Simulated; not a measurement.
# Cs2Ho2Zn2Te6, PBE: a self-consistent calculation at fixed positions

Program: an electronic-structure code (development build), plane waves with its own PAW datasets. The cell is a slab in vacuum. It was generated, and needn't be a real material.

## Input

Lengths are in Å, energies in eV and positions fractional. Keys for the starting density, mixing and convergence are left out.

```yaml
crystal:
  lattice:
    - [8.839773, 0.0, 0.0]
    - [0.068612, 11.792476, 0.0]
    - [0.0, 0.0, 21.03330715]
  atoms:
    - { symbol: Cs, position: [0.540617, 0.753294, 0.44437] }
    - { symbol: Cs, position: [0.575295, 0.249809, 0.55012785] }
    - { symbol: Ho, position: [0.063752, 0.995981, 0.49808295] }
    - { symbol: Ho, position: [0.071027, 0.499378, 0.49835987] }
    - { symbol: Zn, position: [0.19831, 0.748042, 0.59587905] }
    - { symbol: Zn, position: [0.924793, 0.247094, 0.40412095] }
    - { symbol: Te, position: [0.35331, 0.93959, 0.57531924] }
    - { symbol: Te, position: [0.76362, 0.447828, 0.42475207] }
    - { symbol: Te, position: [0.769272, 0.055574, 0.41942879] }
    - { symbol: Te, position: [0.357495, 0.556265, 0.57524674] }
    - { symbol: Te, position: [0.945869, 0.749142, 0.51237582] }
    - { symbol: Te, position: [0.16789, 0.245668, 0.48587352] }
kpoints:
  mp_grid: { grid: [2, 2, 1], shift: [0.0, 0.0, 0.0] }
magnetization:
  spin_polarized: false
scf:
  occupations: { method: gaussian, width: 0.0993 }
  lower_state_search: "off"
hamiltonian:
  pseudopotentials: { kind: paw }
  xc: pbe
efield:
  axis: 3
  dipole_correction: true
  amplitude: -0.029
basis:
  ecutwfc: 420
```

## Result

- Free energy: -82500.2133 eV per cell, -6875.0178 eV per atom (its zero depends on the PAW datasets)
- Energy extrapolated to zero smearing: -82499.9790 eV per cell
- Valence electrons: 180
- k-points at the start of the run: 4
- Spin: not polarised

Electrons near each atom are the smooth valence density's integral over a sphere (radii in Å: Cs 1.40, Ho 1.40, Zn 1.40, Te 1.40). The spheres may overlap, only waves up to 11 Å⁻¹ are summed, and the values aren't ionic charges.

| Atom | Electrons |
|---|---|
| Cs 1 | 6.67 |
| Cs 2 | 6.67 |
| Ho 3 | 18.83 |
| Ho 4 | 18.82 |
| Zn 5 | 11.00 |
| Zn 6 | 10.99 |
| Te 7 | 14.09 |
| Te 8 | 14.05 |
| Te 9 | 14.08 |
| Te 10 | 14.09 |
| Te 11 | 14.11 |
| Te 12 | 14.14 |

Long-wave Fourier components of the smooth valence density, as the integral over the cell of the density times exp(-iG·r), in electrons:

| h k l | d, Å | Re | Im |
|---|---|---|---|
| 0 0 1 | 21.033 | -165 | -1.36 |
| 0 1 0 | 11.793 | 0.32 | 1.25 |
| 0 0 2 | 10.517 | 126 | 2.19 |
| 0 1 1 | 10.286 | -20.4 | -1.92 |
| 0 1 -1 | 10.286 | 20.3 | -0.39 |
| 1 0 0 | 8.840 | 41.2 | -18.0 |
| 1 0 1 | 8.149 | -9.29 | 5.03 |
| 1 0 -1 | 8.149 | -72.5 | 31.1 |
| 0 1 2 | 7.849 | 33.2 | 2.00 |
| 0 1 -2 | 7.849 | -34.1 | -0.21 |
| 1 1 0 | 7.093 | 18.6 | -6.88 |
| 1 -1 0 | 7.053 | -15.9 | 7.67 |
| 0 0 3 | 7.011 | -75.5 | -2.23 |
| 1 0 2 | 6.767 | -12.3 | 3.68 |

This state isn't known to be the ground state. Spin polarisation was switched off, and a magnetic state may lie much lower.
